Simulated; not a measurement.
# Cu2S2, PBE +U: a self-consistent calculation at fixed positions

Program: an electronic-structure code (development build), plane waves with its own PAW datasets. The cell is a known structure type with other elements put in, at an estimated volume. It was generated, and needn't be a real material.

## Input

Lengths are in Å, energies in eV and positions fractional. Keys for the starting density, mixing and convergence are left out.

```yaml
crystal:
  lattice:
    - [5.09434471, 2.54717236, 2.54717236]
    - [2.54717236, 5.09434471, 2.54717236]
    - [2.54717236, 2.54717236, 5.09434471]
  atoms:
    - { symbol: Cu, position: [0.0, 0.0, 0.0], spin: 1.0 }
    - { symbol: Cu, position: [0.5, 0.5, 0.5], spin: 1.0 }
    - { symbol: S, position: [0.25, 0.25, 0.25] }
    - { symbol: S, position: [0.75, 0.75, 0.75] }
kpoints:
  mp_grid: { grid: [6, 6, 6], shift: [0.0, 0.0, 0.0] }
magnetization:
  spin_polarized: true
scf:
  occupations: { method: fermi_dirac }
hamiltonian:
  pseudopotentials: { kind: paw }
  xc: pbe
  hubbard:
    projectors: all-electron-ortho-atomic
    sites: [{ species: Cu, l: d, u_eff: 5.18 }]
basis:
  ecutwfc: 420
```

## Result

- Free energy: -15053.0307 eV per cell, -3763.2577 eV per atom (its zero depends on the PAW datasets)
- Energy extrapolated to zero smearing: -15052.9831 eV per cell
- Valence electrons: 50
- k-points at the start of the run: 32
- Spin: collinear, with every site's spin moment under 0.01 μB

Electrons near each atom are the smooth valence density's integral over a sphere (radii in Å: Cu 1.40, S 1.32). The spheres may overlap, only waves up to 11 Å⁻¹ are summed, and the values aren't ionic charges.

| Atom | Electrons |
|---|---|
| Cu 1 | 18.31 |
| Cu 2 | 18.31 |
| S 3 | 5.20 |
| S 4 | 5.20 |

Long-wave Fourier components of the smooth valence density, as its integral over the cell times exp(-iG·r), in electrons:

| h k l | d, Å | Re | Im |
|---|---|---|---|
| 2 2 2 | 2.941 | 23.9 | 0.00 |
| 0 1 1 | 2.941 | 23.9 | 0.00 |
| 1 1 0 | 2.941 | 23.9 | 0.00 |
| 1 0 1 | 2.941 | 23.9 | 0.00 |
| 2 1 1 | 2.547 | 30.4 | 0.00 |
| 1 1 2 | 2.547 | 30.4 | 0.00 |
| 1 2 1 | 2.547 | 30.4 | 0.00 |
| 3 2 3 | 1.801 | 21.8 | 0.00 |
| 3 3 2 | 1.801 | 21.8 | 0.00 |
| 2 3 3 | 1.801 | 21.8 | 0.00 |
| 0 1 -1 | 1.801 | 21.8 | 0.00 |
| 1 0 -1 | 1.801 | 21.8 | 0.00 |
| 1 -1 0 | 1.801 | 21.8 | 0.00 |
| 4 3 3 | 1.536 | 17.8 | 0.00 |

This state isn't known to be the ground state.
